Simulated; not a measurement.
# Ba4Ge2Ga2N2, PBE: a self-consistent calculation at fixed positions

Program: an electronic-structure code (development build), plane waves with its own PAW datasets. The cell is strained, with displaced atoms. It was generated, and needn't be a real material.

## Input

Lengths are in Å, energies in eV and positions fractional. Keys for the starting density, mixing and convergence are left out.

```yaml
crystal:
  lattice:
    - [7.279735, 0.07568, -0.02239]
    - [0.043953, 4.356815, -0.051003]
    - [-3.052344, -0.13822, 8.843288]
  atoms:
    - { symbol: Ba, position: [0.740925, 0.267357, 0.053505] }
    - { symbol: Ba, position: [0.193104, 0.749607, 0.959385] }
    - { symbol: Ba, position: [0.82388, 0.22652, 0.601377] }
    - { symbol: Ba, position: [0.16287, 0.775189, 0.373201] }
    - { symbol: Ge, position: [0.331031, 0.22419, 0.678714] }
    - { symbol: Ge, position: [0.674939, 0.735339, 0.318271] }
    - { symbol: Ga, position: [0.464763, 0.244706, 0.24213] }
    - { symbol: Ga, position: [0.559419, 0.768771, 0.751633] }
    - { symbol: "N", position: [0.167998, 0.234842, 0.167952] }
    - { symbol: "N", position: [0.822999, 0.751188, 0.831905] }
kpoints:
  mp_grid: { grid: [3, 4, 2], shift: [0.5, 0.5, 0.5] }
magnetization:
  spin_polarized: false
scf:
  occupations: { method: fermi_dirac }
  lower_state_search: "off"
hamiltonian:
  pseudopotentials: { kind: paw }
  xc: pbe
basis:
  ecutwfc: 420
```

## Result

- Free energy: -40727.2119 eV per cell, -4072.7212 eV per atom (its zero depends on the PAW datasets)
- Energy extrapolated to zero smearing: -40727.1946 eV per cell
- Valence electrons: 104
- k-points at the start of the run: 12
- Spin: not polarised

Electrons near each atom are the smooth valence density's integral over a sphere (radii in Å: Ba 1.40, Ge 1.40, Ga 1.40, N 1.02). The spheres may overlap, only waves up to 11 Å⁻¹ are summed, and the values aren't ionic charges.

| Atom | Electrons |
|---|---|
| Ba 1 | 7.39 |
| Ba 2 | 7.40 |
| Ba 3 | 7.36 |
| Ba 4 | 7.38 |
| Ge 5 | 12.82 |
| Ge 6 | 12.93 |
| Ga 7 | 12.12 |
| Ga 8 | 12.38 |
| N 9 | 4.60 |
| N 10 | 4.74 |

Long-wave Fourier components of the smooth valence density, as its integral over the cell times exp(-iG·r), in electrons:

| h k l | d, Å | Re | Im |
|---|---|---|---|
| 0 0 1 | 8.832 | -2.26 | -1.76 |
| 1 0 0 | 6.874 | -20.7 | 2.82 |
| 1 0 -1 | 6.572 | 1.52 | -0.55 |
| 1 0 1 | 4.723 | 5.87 | -0.50 |
| 1 0 -2 | 4.438 | 34.2 | -3.50 |
| 0 0 2 | 4.416 | -29.7 | -1.63 |
| 0 1 0 | 4.355 | 3.97 | 0.12 |
| 0 1 -1 | 3.943 | 2.17 | -2.75 |
| 0 1 1 | 3.870 | -5.82 | 3.57 |
| 1 1 0 | 3.698 | -15.5 | -0.01 |
| 1 1 -1 | 3.679 | -1.16 | 6.44 |
| 1 -1 0 | 3.660 | 13.8 | -5.77 |
| 2 0 -1 | 3.632 | 15.1 | -3.01 |
| 1 -1 -1 | 3.583 | 3.15 | -1.25 |

This state isn't known to be the ground state.
